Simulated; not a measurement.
# MnS2, r2SCAN +U with spin-orbit coupling: a self-consistent calculation at fixed positions

Program: an electronic-structure code (development build), plane waves with its own PAW datasets. The cell is a crystal's, with a point defect. It was generated, and needn't be a real material.

## Input

Lengths are in Å, energies in eV and positions fractional. Keys for the starting density, mixing and convergence are left out.

```yaml
crystal:
  lattice:
    - [-2.662099, 0.004491, 2.689848]
    - [2.656592, -0.001353, 2.684341]
    - [-0.005844, 5.351144, 0.003139]
  atoms:
    - { symbol: Mn, position: [0.980652, 0.016514, 0.991265], spin: 4.5, spin_axis: [-0.25932, 0.48443, 0.83552] }
    - { symbol: S, position: [0.967675, 0.989522, 0.511849] }
    - { symbol: S, position: [0.591742, 0.492062, 0.933816] }
kpoints:
  mp_grid: { grid: [5, 5, 4], shift: [0.5, 0.5, 0.5] }
magnetization:
  noncollinear: true
  spin_orbit: true
scf:
  occupations: { method: fermi_dirac }
hamiltonian:
  pseudopotentials: { kind: paw_fr }
  xc: r2scan
  hubbard:
    projectors: all-electron-ortho-atomic
    sites: [{ species: Mn, l: d, u_eff: 2.37 }]
basis:
  ecutwfc: 500
```

## Result

- Free energy: -5713.2357 eV per cell, -1904.4119 eV per atom (its zero depends on the PAW datasets)
- Energy extrapolated to zero smearing: -5713.2094 eV per cell
- Valence electrons: 27
- k-points at the start of the run: 100
- Spin: spinor wavefunctions
- Total spin moment of the cell: about (-0.8, 1.4, 2.5) μB

Electrons near each atom are the smooth valence density's integral over a sphere (radii in Å: Mn 1.40, S 1.32). The spheres may overlap, only waves up to 11 Å⁻¹ are summed, and the values aren't ionic charges. The spin moments are the program's own, under a smooth weight round each atom that overlaps its neighbours', so an atom can show some of a neighbour's spin and they needn't add up to the total.

| Atom | Electrons | Spin moment (x, y, z), μB |
|---|---|---|
| Mn 1 | 13.83 | -1.08, 2.02, 3.48 |
| S 2 | 4.94 | 0.21, -0.39, -0.68 |
| S 3 | 5.23 | 0.07, -0.14, -0.24 |

Eigenvalues of the Hubbard occupation matrices (spin and orbital together):

- Mn 1 3d: 0.03 0.03 0.04 0.10 0.12 0.95 0.97 0.99 0.99 0.99

Long-wave Fourier components of the smooth valence density, as the integral over the cell of the density times exp(-iG·r), in electrons:

| h k l | d, Å | Re | Im |
|---|---|---|---|
| 0 0 1 | 5.351 | 12.5 | 2.95 |
| 1 0 0 | 3.784 | 11.8 | 4.14 |
| 0 1 0 | 3.776 | 11.3 | -1.16 |
| 1 0 1 | 3.093 | 4.99 | 2.06 |
| 0 1 -1 | 3.087 | 5.06 | -1.10 |
| 1 0 -1 | 3.086 | 6.36 | 2.31 |
| 0 1 1 | 3.084 | 5.27 | -1.70 |
| 1 1 0 | 2.687 | 13.3 | -0.32 |
| 0 0 2 | 2.676 | 12.9 | 2.31 |
| 1 -1 0 | 2.659 | 12.9 | 1.23 |
| 1 1 1 | 2.402 | 8.87 | 0.20 |
| 1 1 -1 | 2.400 | 8.32 | -2.10 |
| 1 -1 1 | 2.384 | 8.41 | 2.05 |
| 1 -1 -1 | 2.379 | 7.94 | -0.12 |

This state isn't known to be the ground state.
